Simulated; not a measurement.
# Mg2Si2Ce, a composed functional: a self-consistent calculation at fixed positions

Program: an electronic-structure code (development build), plane waves with its own PAW datasets. The cell is strained, with displaced atoms. It was generated, and needn't be a real material.

## Input

Lengths are in Å, energies in eV and positions fractional. Keys for the starting density, mixing and convergence are left out.

```yaml
crystal:
  lattice:
    - [4.23208, -0.001116, 0.06375]
    - [-0.001116, 4.374274, -0.136743]
    - [0.086475, -0.185488, 5.550297]
  atoms:
    - { symbol: Mg, position: [0.019518, 0.526328, 0.491071] }
    - { symbol: Mg, position: [0.499746, 0.994027, 0.461509] }
    - { symbol: Si, position: [0.497409, 0.541121, 0.27899] }
    - { symbol: Si, position: [0.488751, 0.517, 0.754228] }
    - { symbol: Ce, position: [0.98451, 0.996988, 0.998008] }
kpoints:
  mp_grid: { grid: [4, 4, 3], shift: [0.0, 0.5, 0.5] }
magnetization:
  spin_polarized: false
scf:
  occupations: { method: fermi_dirac, width: 0.0554 }
  lower_state_search: "off"
hamiltonian:
  pseudopotentials: { kind: paw }
  xc: { exchange: { pbe: 0.7, rpw86: 0.3 }, correlation: pbesol }
basis:
  ecutwfc: 420
```

## Result

- Free energy: -11744.1464 eV per cell, -2348.8293 eV per atom (its zero depends on the PAW datasets)
- Energy extrapolated to zero smearing: -11744.1121 eV per cell
- Valence electrons: 40
- k-points at the start of the run: 24
- Spin: not polarised

Electrons near each atom are the smooth valence density's integral over a sphere (radii in Å: Mg 1.40, Si 1.40, Ce 1.40). The spheres may overlap, only waves up to 11 Å⁻¹ are summed, and the values aren't ionic charges.

| Atom | Electrons |
|---|---|
| Mg 1 | 9.38 |
| Mg 2 | 9.38 |
| Si 3 | 3.58 |
| Si 4 | 3.34 |
| Ce 5 | 9.27 |

Long-wave Fourier components of the smooth valence density, as its integral over the cell times exp(-iG·r), in electrons:

| h k l | d, Å | Re | Im |
|---|---|---|---|
| 0 0 1 | 5.540 | -9.00 | -2.45 |
| 0 1 0 | 4.367 | 2.96 | 2.69 |
| 1 0 0 | 4.231 | 2.66 | -0.52 |
| 0 1 -1 | 3.543 | 5.81 | -0.10 |
| 1 0 1 | 3.413 | 5.66 | 2.94 |
| 0 1 1 | 3.327 | 6.07 | -2.85 |
| 1 0 -1 | 3.314 | 5.36 | 0.03 |
| 1 1 0 | 3.040 | -7.17 | 1.98 |
| 1 -1 0 | 3.037 | -7.48 | 0.87 |
| 0 0 2 | 2.770 | 14.9 | 4.51 |
| 1 -1 1 | 2.742 | 17.2 | 2.33 |
| 1 1 -1 | 2.691 | 16.6 | -3.23 |
| 1 1 1 | 2.640 | 16.1 | 0.81 |
| 1 -1 -1 | 2.591 | 16.1 | -1.75 |

This state isn't known to be the ground state.
